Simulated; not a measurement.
# BrCl3, a composed functional: a self-consistent calculation at fixed positions

Program: an electronic-structure code (development build), plane waves with its own PAW datasets. The system is an isolated atom, molecule or cluster in a periodic box.

## Input

Lengths are in Å, energies in eV and positions fractional. Keys for the starting density, mixing and convergence are left out.

```yaml
crystal:
  lattice:
    - [12.23303, 0.0, 0.0]
    - [0.0, 12.23303, 0.0]
    - [0.0, 0.0, 12.23303]
  atoms:
    - { symbol: Br, position: [0.5, 0.5, 0.5] }
    - { symbol: Cl, position: [0.679939164, 0.5, 0.5] }
    - { symbol: Cl, position: [0.410030418, 0.655831887, 0.5] }
    - { symbol: Cl, position: [0.410030418, 0.344168113, 0.5] }
kpoints:
  mp_grid: { grid: [1, 1, 1], shift: [0, 0, 0] }
magnetization:
  spin_polarized: false
scf:
  occupations: { method: fermi_dirac }
hamiltonian:
  pseudopotentials: { kind: paw }
  xc:
    exchange: pbe
    correlation: pbe
    exx: { coeff: 0.456, omega: 0.297 }
basis:
  ecutwfc: 420
```

## Result

- Free energy: -6026.5819 eV per cell, -1506.6455 eV per atom (its zero depends on the PAW datasets)
- Valence electrons: 28
- k-points at the start of the run: 1
- Spin: not polarised

Electrons near each atom are the smooth valence density's integral over a sphere (radii in Å: Br 1.40, Cl 1.28). The spheres may overlap, only waves up to 11 Å⁻¹ are summed, and the values aren't ionic charges.

| Atom | Electrons |
|---|---|
| Br 1 | 6.21 |
| Cl 2 | 6.20 |
| Cl 3 | 6.20 |
| Cl 4 | 6.20 |

Long-wave Fourier components of the smooth valence density, as its integral over the cell times exp(-iG·r), in electrons:

| h k l | d, Å | Re | Im |
|---|---|---|---|
| 0 0 1 | 12.233 | -26.7 | 0.00 |
| 0 1 0 | 12.233 | -20.7 | 0.00 |
| 1 0 0 | 12.233 | -20.7 | -1.12 |
| 0 1 1 | 8.650 | 19.7 | 0.00 |
| 0 1 -1 | 8.650 | 19.7 | 0.00 |
| 1 0 1 | 8.650 | 19.7 | 1.06 |
| 1 0 -1 | 8.650 | 19.7 | 1.06 |
| 1 1 0 | 8.650 | 14.9 | -1.97 |
| 1 -1 0 | 8.650 | 14.9 | -1.97 |
| 1 1 1 | 7.063 | -14.1 | 1.88 |
| 1 1 -1 | 7.063 | -14.1 | 1.88 |
| 1 -1 1 | 7.063 | -14.1 | 1.88 |
| 1 -1 -1 | 7.063 | -14.1 | 1.88 |
| 0 0 2 | 6.117 | 23.0 | 0.00 |

This state isn't known to be the ground state.
